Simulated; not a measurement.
# C4Nd4Ca2Ti2N4, PBE: a self-consistent calculation at fixed positions

Program: an electronic-structure code (development build), plane waves with its own PAW datasets. The cell is a stack of two films. It was generated, and needn't be a real material.

## Input

Lengths are in Å, energies in eV and positions fractional. Keys for the starting density, mixing and convergence are left out.

```yaml
crystal:
  lattice:
    - [3.749109, 0.004986, 0.002961]
    - [-0.005207, -3.892785, -0.016004]
    - [0.014985, 0.077547, 19.064388]
  atoms:
    - { symbol: C, position: [0.598803, 0.802975, 0.070803] }
    - { symbol: C, position: [0.133591, 0.279207, 0.203061] }
    - { symbol: C, position: [0.57991, 0.805998, 0.336912] }
    - { symbol: C, position: [0.086019, 0.309573, 0.475864] }
    - { symbol: Nd, position: [0.093322, 0.3087, 0.068896] }
    - { symbol: Nd, position: [0.594993, 0.814283, 0.209841] }
    - { symbol: Nd, position: [0.110154, 0.300908, 0.332412] }
    - { symbol: Nd, position: [0.603433, 0.813755, 0.481842] }
    - { symbol: Ca, position: [0.691364, 0.499346, 0.921451] }
    - { symbol: Ca, position: [0.184083, 0.980789, 0.632498] }
    - { symbol: Ti, position: [0.723031, 0.424523, 0.733571] }
    - { symbol: Ti, position: [0.201685, 0.936573, 0.820965] }
    - { symbol: "N", position: [0.726532, 0.988769, 0.767642] }
    - { symbol: "N", position: [0.178213, 0.505834, 0.79373] }
    - { symbol: "N", position: [0.699661, 0.480471, 0.638002] }
    - { symbol: "N", position: [0.251144, 0.993511, 0.921319] }
kpoints:
  mp_grid: { grid: [5, 5, 1], shift: [0.5, 0.0, 0.0] }
magnetization:
  spin_polarized: false
scf:
  occupations: { method: fermi_dirac, width: 0.031 }
  lower_state_search: "off"
hamiltonian:
  pseudopotentials: { kind: paw }
  xc: pbe
basis:
  ecutwfc: 420
```

## Result

- Free energy: -40495.5229 eV per cell, -2530.9702 eV per atom (its zero depends on the PAW datasets)
- Energy extrapolated to zero smearing: -40495.3724 eV per cell
- Valence electrons: 136
- k-points at the start of the run: 13
- Spin: not polarised

Electrons near each atom are the smooth valence density's integral over a sphere (radii in Å: C 1.06, Nd 1.40, Ca 1.40, Ti 1.40, N 1.02). The spheres may overlap, only waves up to 11 Å⁻¹ are summed, and the values aren't ionic charges.

| Atom | Electrons |
|---|---|
| C 1 | 3.40 |
| C 2 | 3.54 |
| C 3 | 3.51 |
| C 4 | 3.39 |
| Nd 5 | 11.48 |
| Nd 6 | 11.56 |
| Nd 7 | 11.52 |
| Nd 8 | 11.46 |
| Ca 9 | 8.43 |
| Ca 10 | 8.40 |
| Ti 11 | 11.88 |
| Ti 12 | 11.93 |
| N 13 | 4.97 |
| N 14 | 5.00 |
| N 15 | 4.76 |
| N 16 | 4.70 |

Long-wave Fourier components of the smooth valence density, as its integral over the cell times exp(-iG·r), in electrons:

| h k l | d, Å | Re | Im |
|---|---|---|---|
| 0 0 1 | 19.064 | 3.20 | 8.19 |
| 0 0 2 | 9.532 | -16.7 | 5.27 |
| 0 0 3 | 6.355 | -5.76 | -8.83 |
| 0 0 4 | 4.766 | 5.54 | -4.09 |
| 0 1 0 | 3.893 | 1.56 | -0.17 |
| 0 1 -1 | 3.820 | -1.77 | -3.60 |
| 0 0 5 | 3.813 | -5.35 | -5.34 |
| 0 1 1 | 3.808 | -4.34 | -4.46 |
| 1 0 0 | 3.749 | 0.57 | -0.27 |
| 1 0 1 | 3.680 | 0.82 | -3.39 |
| 1 0 -1 | 3.678 | 6.42 | -6.93 |
| 0 1 -2 | 3.614 | 1.50 | 0.23 |
| 0 1 2 | 3.594 | -1.74 | 2.59 |
| 1 0 2 | 3.491 | 5.21 | -0.63 |

This state isn't known to be the ground state.
